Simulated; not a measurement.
# Si2Cu, PBE: a self-consistent calculation at fixed positions

Program: an electronic-structure code (development build), plane waves with its own PAW datasets. The cell is a known structure type with other elements put in, at an estimated volume. It was generated, and needn't be a real material.

## Input

Lengths are in Å, energies in eV and positions fractional. Keys for the starting density, mixing and convergence are left out.

```yaml
crystal:
  lattice:
    - [1.731309, 2.998711, 0.0]
    - [-1.731309, 2.998711, 0.0]
    - [0.0, 0.0, 4.560355]
  atoms:
    - { symbol: Si, position: [0.3333, 0.3334, 0.432] }
    - { symbol: Si, position: [0.6667, 0.6666, 0.568] }
    - { symbol: Cu, position: [0.0, 0.0, 0.0] }
kpoints:
  mp_grid: { grid: [6, 6, 4], shift: [0.0, 0.0, 0.5] }
magnetization:
  spin_polarized: false
scf:
  occupations: { method: fermi_dirac }
  lower_state_search: "off"
hamiltonian:
  pseudopotentials: { kind: paw }
  xc: pbe
basis:
  ecutwfc: 420
```

## Result

- Free energy: -7894.2591 eV per cell, -2631.4197 eV per atom (its zero depends on the PAW datasets)
- Energy extrapolated to zero smearing: -7894.2452 eV per cell
- Valence electrons: 27
- k-points at the start of the run: 42
- Spin: not polarised

Electrons near each atom are the smooth valence density's integral over a sphere (radii in Å: Si 1.40, Cu 1.40). The spheres may overlap, only waves up to 11 Å⁻¹ are summed, and the values aren't ionic charges.

| Atom | Electrons |
|---|---|
| Si 1 | 4.07 |
| Si 2 | 4.07 |
| Cu 3 | 18.13 |

Long-wave Fourier components of the smooth valence density, as its integral over the cell times exp(-iG·r), in electrons:

| h k l | d, Å | Re | Im |
|---|---|---|---|
| 0 0 1 | 4.560 | 12.5 | 0.00 |
| 0 1 0 | 2.999 | 13.4 | 0.00 |
| 1 1 0 | 2.999 | 13.4 | 0.00 |
| 1 0 0 | 2.999 | 13.4 | 0.00 |
| 0 1 1 | 2.506 | 13.5 | 0.00 |
| 0 1 -1 | 2.506 | 14.1 | 0.00 |
| 1 1 1 | 2.506 | 14.1 | 0.00 |
| 1 1 -1 | 2.506 | 13.5 | 0.00 |
| 1 0 1 | 2.506 | 13.5 | 0.00 |
| 1 0 -1 | 2.506 | 14.1 | 0.00 |
| 0 0 2 | 2.280 | 13.2 | 0.00 |
| 0 1 2 | 1.815 | 10.4 | 0.00 |
| 0 1 -2 | 1.815 | 10.5 | 0.00 |
| 1 0 2 | 1.815 | 10.4 | 0.00 |

This state isn't known to be the ground state.
